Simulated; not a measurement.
# Gd4Sb2O10, PBE: a self-consistent calculation at fixed positions

Program: an electronic-structure code (development build), plane waves with its own PAW datasets. The cell is a known structure type with other elements put in, then strained and with its atoms displaced. It was generated, and needn't be a real material.

## Input

Lengths are in Å, energies in eV and positions fractional. Keys for the starting density, mixing and convergence are left out.

```yaml
crystal:
  lattice:
    - [-0.039408, 6.329991, 0.154332]
    - [6.188692, -0.039408, -0.144122]
    - [3.243063, 2.96494, -7.000202]
  atoms:
    - { symbol: Gd, position: [0.512673, 0.532703, 0.96563] }
    - { symbol: Gd, position: [0.500078, 0.978845, 0.506561] }
    - { symbol: Gd, position: [0.972666, 0.532926, 0.994321] }
    - { symbol: Gd, position: [0.51965, 0.496675, 0.479517] }
    - { symbol: Sb, position: [0.889689, 0.143773, 0.756701] }
    - { symbol: Sb, position: [0.121052, 0.859037, 0.26093] }
    - { symbol: O, position: [0.280588, 0.801921, 0.386895] }
    - { symbol: O, position: [0.810766, 0.838986, 0.861197] }
    - { symbol: O, position: [0.801881, 0.783213, 0.385603] }
    - { symbol: O, position: [0.819199, 0.266648, 0.898587] }
    - { symbol: O, position: [0.694867, 0.192227, 0.625707] }
    - { symbol: O, position: [0.21084, 0.69984, 0.118361] }
    - { symbol: O, position: [0.177213, 0.182108, 0.592355] }
    - { symbol: O, position: [0.181788, 0.200101, 0.117281] }
    - { symbol: O, position: [0.607147, 0.387595, 0.257394] }
    - { symbol: O, position: [0.35231, 0.629795, 0.759315] }
kpoints:
  mp_grid: { grid: [3, 3, 3], shift: [0.5, 0.5, 0.5] }
magnetization:
  spin_polarized: false
scf:
  occupations: { method: fermi_dirac }
  lower_state_search: "off"
hamiltonian:
  pseudopotentials: { kind: paw }
  xc: pbe
basis:
  ecutwfc: 420
```

## Result

- Free energy: -55950.5537 eV per cell, -3496.9096 eV per atom (its zero depends on the PAW datasets)
- Energy extrapolated to zero smearing: -55948.9075 eV per cell
- Valence electrons: 162
- k-points at the start of the run: 14
- Spin: not polarised

Electrons near each atom are the smooth valence density's integral over a sphere (radii in Å: Gd 1.40, Sb 1.40, O 0.95). The spheres may overlap, only waves up to 11 Å⁻¹ are summed, and the values aren't ionic charges.

| Atom | Electrons |
|---|---|
| Gd 1 | 15.96 |
| Gd 2 | 15.94 |
| Gd 3 | 15.92 |
| Gd 4 | 16.06 |
| Sb 5 | 15.72 |
| Sb 6 | 15.05 |
| O 7 | 6.00 |
| O 8 | 5.97 |
| O 9 | 5.77 |
| O 10 | 6.03 |
| O 11 | 5.78 |
| O 12 | 5.80 |
| O 13 | 5.76 |
| O 14 | 5.69 |
| O 15 | 5.68 |
| O 16 | 5.70 |

Long-wave Fourier components of the smooth valence density, as its integral over the cell times exp(-iG·r), in electrons:

| h k l | d, Å | Re | Im |
|---|---|---|---|
| 0 0 1 | 6.993 | -1.27 | 2.30 |
| 1 0 0 | 5.873 | -10.1 | 3.72 |
| 0 1 1 | 5.756 | -9.63 | 4.04 |
| 1 0 1 | 5.657 | 10.7 | 2.89 |
| 0 1 0 | 5.560 | -12.5 | 7.55 |
| 1 -1 0 | 4.445 | 0.10 | -0.79 |
| 1 1 1 | 4.397 | 2.45 | 1.47 |
| 1 -1 -1 | 3.874 | 32.6 | 3.13 |
| 1 0 -1 | 3.845 | 49.6 | 2.05 |
| 0 1 2 | 3.809 | -47.6 | -5.22 |
| 1 1 0 | 3.725 | 32.3 | -5.93 |
| 1 1 2 | 3.720 | -32.4 | 2.39 |
| 1 0 2 | 3.667 | -47.3 | -0.95 |
| 0 1 -1 | 3.641 | -47.2 | -0.19 |

This state isn't known to be the ground state.
